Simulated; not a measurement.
# Ni6Ce3Si6, PBEsol: a self-consistent calculation at fixed positions

Program: an electronic-structure code (development build), plane waves with its own PAW datasets. The cell is a slab in vacuum. It was generated, and needn't be a real material.

## Input

Lengths are in Å, energies in eV and positions fractional. Keys for the starting density, mixing and convergence are left out.

```yaml
crystal:
  lattice:
    - [4.104066, 0.0, 0.0]
    - [2.060064, 5.266984, 0.0]
    - [0.0, 0.0, 27.40627496]
  atoms:
    - { symbol: Ni, position: [0.163655, 0.698457, 0.37979884] }
    - { symbol: Ni, position: [0.002664, 0.015705, 0.52071124] }
    - { symbol: Ni, position: [0.846355, 0.312947, 0.65121618] }
    - { symbol: Ni, position: [0.715108, 0.536788, 0.31014795] }
    - { symbol: Ni, position: [0.618608, 0.833752, 0.45408295] }
    - { symbol: Ni, position: [0.44028, 0.134708, 0.58380601] }
    - { symbol: Ce, position: [0.861915, 0.288353, 0.4097515] }
    - { symbol: Ce, position: [0.691743, 0.599281, 0.55106516] }
    - { symbol: Ce, position: [0.551398, 0.876259, 0.68985205] }
    - { symbol: Si, position: [0.330608, 0.33355, 0.32482154] }
    - { symbol: Si, position: [0.194759, 0.642368, 0.4655051] }
    - { symbol: Si, position: [0.037326, 0.947726, 0.60740756] }
    - { symbol: Si, position: [0.559399, 0.8842, 0.36368387] }
    - { symbol: Si, position: [0.431178, 0.18786, 0.49791938] }
    - { symbol: Si, position: [0.262941, 0.502443, 0.63582825] }
kpoints:
  mp_grid: { grid: [5, 4, 1], shift: [0.0, 0.0, 0.0] }
magnetization:
  spin_polarized: false
scf:
  occupations: { method: fermi_dirac }
  lower_state_search: "off"
hamiltonian:
  pseudopotentials: { kind: paw }
  xc: pbesol
efield:
  axis: 3
  dipole_correction: true
basis:
  ecutwfc: 420
```

## Result

- Free energy: -58019.2054 eV per cell, -3867.9470 eV per atom (its zero depends on the PAW datasets)
- Energy extrapolated to zero smearing: -58018.7806 eV per cell
- Valence electrons: 168
- k-points at the start of the run: 11
- Spin: not polarised

Electrons near each atom are the smooth valence density's integral over a sphere (radii in Å: Ni 1.38, Ce 1.40, Si 1.40). The spheres may overlap, only waves up to 11 Å⁻¹ are summed, and the values aren't ionic charges.

| Atom | Electrons |
|---|---|
| Ni 1 | 17.84 |
| Ni 2 | 17.85 |
| Ni 3 | 17.76 |
| Ni 4 | 17.53 |
| Ni 5 | 17.96 |
| Ni 6 | 17.84 |
| Ce 7 | 9.31 |
| Ce 8 | 9.33 |
| Ce 9 | 9.31 |
| Si 10 | 3.28 |
| Si 11 | 3.59 |
| Si 12 | 3.64 |
| Si 13 | 3.44 |
| Si 14 | 3.64 |
| Si 15 | 3.48 |

Long-wave Fourier components of the smooth valence density, as its integral over the cell times exp(-iG·r), in electrons:

| h k l | d, Å | Re | Im |
|---|---|---|---|
| 0 0 1 | 27.406 | -124 | -1.73 |
| 0 0 2 | 13.703 | 33.7 | -0.60 |
| 0 0 3 | 9.135 | 26.0 | 5.05 |
| 0 0 4 | 6.852 | -24.1 | -5.84 |
| 0 0 5 | 5.481 | -4.50 | 1.94 |
| 0 1 0 | 5.267 | 4.75 | 6.88 |
| 0 1 1 | 5.172 | 10.1 | 16.6 |
| 0 1 -1 | 5.172 | -38.6 | -27.8 |
| 0 1 2 | 4.916 | -4.94 | -15.9 |
| 0 1 -2 | 4.916 | 67.4 | 24.8 |
| 0 0 6 | 4.568 | 14.2 | -0.02 |
| 0 1 3 | 4.563 | -5.17 | -5.77 |
| 0 1 -3 | 4.563 | -64.3 | -8.03 |
| 0 1 4 | 4.176 | 8.31 | 19.0 |

This state isn't known to be the ground state.
